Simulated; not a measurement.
# Tm2N2, PBE +U: a self-consistent calculation at fixed positions

Program: an electronic-structure code (development build), plane waves with its own PAW datasets. The cell is a known structure type with other elements put in, at an estimated volume. It was generated, and needn't be a real material.

## Input

Lengths are in Å, energies in eV and positions fractional. Keys for the starting density, mixing and convergence are left out.

```yaml
crystal:
  lattice:
    - [4.73345797, 2.36672898, 2.36672898]
    - [2.36672898, 4.73345797, 2.36672898]
    - [2.36672898, 2.36672898, 4.73345797]
  atoms:
    - { symbol: Tm, position: [0.0, 0.0, 0.0], spin: 2.0 }
    - { symbol: Tm, position: [0.5, 0.5, 0.5], spin: 2.0 }
    - { symbol: "N", position: [0.25, 0.25, 0.25] }
    - { symbol: "N", position: [0.75, 0.75, 0.75] }
kpoints:
  mp_grid: { grid: [6, 6, 6], shift: [0.5, 0.5, 0.5] }
magnetization:
  spin_polarized: true
scf:
  occupations: { method: fermi_dirac, width: 0.0582 }
hamiltonian:
  pseudopotentials: { kind: paw }
  xc: pbe
  hubbard:
    projectors: all-electron-ortho-atomic
    sites: [{ species: Tm, l: f, u_eff: 6.51 }]
basis:
  ecutwfc: 420
```

## Result

- Free energy: -26595.3933 eV per cell, -6648.8483 eV per atom (its zero depends on the PAW datasets)
- Energy extrapolated to zero smearing: -26595.3923 eV per cell
- Valence electrons: 56
- k-points at the start of the run: 108 (the crystal's symmetry wasn't imposed)
- Spin: collinear
- Total spin moment of the cell: about 4.0 μB

Electrons near each atom are the smooth valence density's integral over a sphere (radii in Å: Tm 1.40, N 1.02). The spheres may overlap, only waves up to 11 Å⁻¹ are summed, and the values aren't ionic charges. The spin moments are the program's own, from other spheres that don't overlap.

| Atom | Electrons | Spin moment, μB |
|---|---|---|
| Tm 1 | 21.06 | 1.98 |
| Tm 2 | 21.06 | 1.98 |
| N 3 | 4.91 | -0.01 |
| N 4 | 4.91 | -0.01 |

Long-wave Fourier components of the smooth valence density, as its integral over the cell times exp(-iG·r), in electrons:

| h k l | d, Å | Re | Im |
|---|---|---|---|
| 1 0 1 | 2.733 | 23.0 | 0.00 |
| 0 1 1 | 2.733 | 23.0 | 0.00 |
| 1 1 0 | 2.733 | 23.0 | 0.00 |
| 2 2 2 | 2.733 | 23.0 | 0.00 |
| 1 1 2 | 2.367 | 32.1 | 0.00 |
| 2 1 1 | 2.367 | 32.1 | 0.00 |
| 1 2 1 | 2.367 | 32.1 | 0.00 |
| 1 0 -1 | 1.673 | 21.4 | 0.00 |
| 0 1 -1 | 1.673 | 21.3 | 0.00 |
| 1 -1 0 | 1.673 | 21.4 | 0.00 |
| 3 2 3 | 1.673 | 21.4 | 0.00 |
| 3 3 2 | 1.673 | 21.4 | 0.00 |
| 2 3 3 | 1.673 | 21.3 | 0.00 |
| 0 0 2 | 1.427 | 13.1 | 0.00 |

This state isn't known to be the ground state. An open f shell has many self-consistent states, and a run often ends in a higher one.
